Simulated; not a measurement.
# Cl, a composed functional: a self-consistent calculation at fixed positions

Program: an electronic-structure code (development build), plane waves with its own PAW datasets. The system is an isolated atom, molecule or cluster in a periodic box.

## Input

Lengths are in Å, energies in eV and positions fractional. Keys for the starting density, mixing and convergence are left out.

```yaml
crystal:
  lattice:
    - [9.985779, 0.0, 0.0]
    - [0.0, 9.985779, 0.0]
    - [0.0, 0.0, 9.985779]
  atoms:
    - { symbol: Cl, position: [0.5, 0.5, 0.5], spin: 1.0 }
kpoints:
  mp_grid: { grid: [1, 1, 1], shift: [0, 0, 0] }
magnetization:
  spin_polarized: true
scf:
  occupations: { method: fermi_dirac }
hamiltonian:
  pseudopotentials: { kind: paw }
  xc:
    exchange: pbe
    correlation: pbe
    exx: { coeff: 0.396, omega: 0.222 }
basis:
  ecutwfc: 420
```

## Result

- Free energy: -1079.1889 eV per cell, -1079.1889 eV per atom (its zero depends on the PAW datasets)
- Energy extrapolated to zero smearing: -1079.1889 eV per cell
- Valence electrons: 7
- k-points at the start of the run: 1
- Spin: collinear
- Total spin moment of the cell: about 1.0 μB

Electrons near each atom are the smooth valence density's integral over a sphere (radii in Å: Cl 1.28). The spheres may overlap, only waves up to 11 Å⁻¹ are summed, and the values aren't ionic charges. The spin moments are the program's own, from other spheres that don't overlap.

| Atom | Electrons | Spin moment, μB |
|---|---|---|
| Cl 1 | 5.84 | 1.00 |

Long-wave Fourier components of the smooth valence density, as its integral over the cell times exp(-iG·r), in electrons:

| h k l | d, Å | Re | Im |
|---|---|---|---|
| 0 0 1 | 9.986 | -6.54 | 0.00 |
| 0 1 0 | 9.986 | -6.52 | 0.00 |
| 1 0 0 | 9.986 | -6.57 | 0.00 |
| 0 1 1 | 7.061 | 6.08 | 0.00 |
| 0 1 -1 | 7.061 | 6.12 | 0.00 |
| 1 0 1 | 7.061 | 6.21 | 0.00 |
| 1 0 -1 | 7.061 | 6.07 | 0.00 |
| 1 1 0 | 7.061 | 6.09 | 0.00 |
| 1 -1 0 | 7.061 | 6.14 | 0.00 |
| 1 1 1 | 5.765 | -5.75 | 0.00 |
| 1 1 -1 | 5.765 | -5.66 | 0.00 |
| 1 -1 1 | 5.765 | -5.83 | 0.00 |
| 1 -1 -1 | 5.765 | -5.67 | 0.00 |
| 0 0 2 | 4.993 | 5.36 | 0.00 |

This state isn't known to be the ground state.
